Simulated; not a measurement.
# Zn2CaS2, a composed functional: a self-consistent calculation at fixed positions

Program: an electronic-structure code (development build), plane waves with its own PAW datasets. The cell is a known structure type with other elements put in, at an estimated volume. It was generated, and needn't be a real material.

## Input

Lengths are in Å, energies in eV and positions fractional. Keys for the starting density, mixing and convergence are left out.

```yaml
crystal:
  lattice:
    - [2.000131, 3.464329, 0.0]
    - [-2.000131, 3.464329, 0.0]
    - [0.0, 0.0, 6.62277]
  atoms:
    - { symbol: Zn, position: [0.3333, 0.3334, 0.37649] }
    - { symbol: Zn, position: [0.6667, 0.6666, 0.62351] }
    - { symbol: Ca, position: [0.0, 0.0, 0.0] }
    - { symbol: S, position: [0.3333, 0.3334, 0.7463] }
    - { symbol: S, position: [0.6667, 0.6666, 0.2537] }
kpoints:
  mp_grid: { grid: [3, 3, 2], shift: [0, 0, 0] }
magnetization:
  spin_polarized: false
scf:
  occupations: { method: fermi_dirac }
hamiltonian:
  pseudopotentials: { kind: paw }
  xc:
    exchange: pbe
    correlation: pbe
    exx: { coeff: 0.293, omega: 0.33 }
basis:
  ecutwfc: 420
```

## Result

The hybrid ran on the mesh above. Its free energy and density were then corrected to a 5×5×3 mesh, by adding the change that a PBE run showed between the two meshes.

- Free energy: -10263.3968 eV per cell, -2052.6794 eV per atom (its zero depends on the PAW datasets)
- Valence electrons: 46
- k-points at the start of the run: 8
- Spin: not polarised

Electrons near each atom are the smooth valence density's integral over a sphere (radii in Å: Zn 1.40, Ca 1.40, S 1.32). The spheres may overlap, only waves up to 11 Å⁻¹ are summed, and the values aren't ionic charges.

| Atom | Electrons |
|---|---|
| Zn 1 | 11.31 |
| Zn 2 | 11.31 |
| Ca 3 | 8.49 |
| S 4 | 5.47 |
| S 5 | 5.47 |

Long-wave Fourier components of the smooth valence density, as its integral over the cell times exp(-iG·r), in electrons:

| h k l | d, Å | Re | Im |
|---|---|---|---|
| 0 0 1 | 6.623 | -7.32 | 0.00 |
| 1 0 0 | 3.464 | -6.03 | 0.00 |
| 1 1 0 | 3.464 | -6.03 | 0.00 |
| 0 1 0 | 3.464 | -6.05 | 0.00 |
| 0 0 2 | 3.311 | 0.19 | 0.00 |
| 1 0 1 | 3.070 | 6.18 | 0.00 |
| 1 0 -1 | 3.070 | 17.5 | 0.00 |
| 1 1 1 | 3.070 | 17.5 | 0.00 |
| 1 1 -1 | 3.070 | 6.18 | 0.00 |
| 0 1 1 | 3.070 | 6.18 | 0.00 |
| 0 1 -1 | 3.070 | 17.5 | 0.00 |
| 1 0 2 | 2.394 | 18.5 | 0.00 |
| 1 0 -2 | 2.394 | -6.62 | 0.00 |
| 1 1 2 | 2.394 | -6.62 | 0.00 |

This state isn't known to be the ground state.
